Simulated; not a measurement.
# Cu4Cl7Br, PBE: a self-consistent calculation at fixed positions

Program: an electronic-structure code (development build), plane waves with its own PAW datasets. The cell is a crystal's, with a point defect. It was generated, and needn't be a real material.

## Input

Lengths are in Å, energies in eV and positions fractional. Keys for the starting density, mixing and convergence are left out.

```yaml
crystal:
  lattice:
    - [0.030033, 6.4506, 0.043307]
    - [6.689592, -3.19388, 0.121706]
    - [0.066433, 1.575592, -5.644922]
  atoms:
    - { symbol: Cu, position: [0.033759, 0.990743, 0.972351], spin: 1.0 }
    - { symbol: Cu, position: [0.999453, 0.487114, 0.991601], spin: -1.0 }
    - { symbol: Cu, position: [0.472912, 0.990063, 0.003943], spin: 1.0 }
    - { symbol: Cu, position: [0.482685, 0.483267, 0.006238], spin: -1.0 }
    - { symbol: Cl, position: [0.275845, 0.40311, 0.769849] }
    - { symbol: Cl, position: [0.279047, 0.897718, 0.762163] }
    - { symbol: Br, position: [0.748099, 0.40024, 0.795197] }
    - { symbol: Cl, position: [0.736335, 0.876378, 0.766527] }
    - { symbol: Cl, position: [0.228305, 0.113115, 0.242474] }
    - { symbol: Cl, position: [0.263153, 0.636042, 0.238703] }
    - { symbol: Cl, position: [0.733271, 0.11403, 0.226747] }
    - { symbol: Cl, position: [0.76076, 0.620078, 0.239006] }
kpoints:
  mp_grid: { grid: [3, 3, 3], shift: [0.5, 0.0, 0.5] }
magnetization:
  spin_polarized: true
scf:
  occupations: { method: methfessel_paxton, width: 0.0381 }
hamiltonian:
  pseudopotentials: { kind: paw }
  xc: pbe
total_charge: 1
basis:
  ecutwfc: 420
```

## Result

- Free energy: -36848.9353 eV per cell, -3070.7446 eV per atom (its zero depends on the PAW datasets)
- Energy extrapolated to zero smearing: -36848.9354 eV per cell
- Valence electrons: 131
- k-points at the start of the run: 14
- Spin: collinear
- Total spin moment of the cell: about -0.3 μB

Electrons near each atom are the smooth valence density's integral over a sphere (radii in Å: Cu 1.40, Cl 1.28, Br 1.40). The spheres may overlap, only waves up to 11 Å⁻¹ are summed, and the values aren't ionic charges. The spin moments are the program's own, from other spheres that don't overlap.

| Atom | Electrons | Spin moment, μB |
|---|---|---|
| Cu 1 | 18.79 | 0.33 |
| Cu 2 | 18.96 | -0.31 |
| Cu 3 | 19.03 | 0.05 |
| Cu 4 | 19.12 | -0.17 |
| Cl 5 | 6.35 | -0.06 |
| Cl 6 | 6.47 | 0.06 |
| Br 7 | 6.46 | -0.09 |
| Cl 8 | 6.16 | 0.06 |
| Cl 9 | 6.23 | 0.06 |
| Cl 10 | 6.18 | -0.08 |
| Cl 11 | 6.16 | 0.06 |
| Cl 12 | 6.14 | -0.16 |

Long-wave Fourier components of the smooth valence density, as its integral over the cell times exp(-iG·r), in electrons:

| h k l | d, Å | Re | Im |
|---|---|---|---|
| 0 1 0 | 6.705 | 0.42 | 0.66 |
| 1 0 0 | 5.672 | -2.48 | -8.49 |
| 0 0 1 | 5.655 | 74.1 | 2.20 |
| 1 -1 0 | 5.620 | -0.42 | -5.01 |
| 1 0 1 | 4.578 | 0.36 | -4.29 |
| 1 -1 1 | 4.577 | -1.35 | -2.61 |
| 0 1 -1 | 4.346 | -0.16 | -3.27 |
| 0 1 1 | 4.300 | -1.35 | -0.15 |
| 1 1 0 | 3.652 | -0.58 | -4.60 |
| 1 -2 0 | 3.611 | -1.51 | -5.34 |
| 1 0 -1 | 3.604 | -1.49 | -8.94 |
| 1 -1 -1 | 3.578 | -1.03 | -6.84 |
| 0 2 0 | 3.353 | 64.3 | 8.11 |
| 1 1 1 | 3.293 | 0.24 | -3.74 |

This state isn't known to be the ground state.
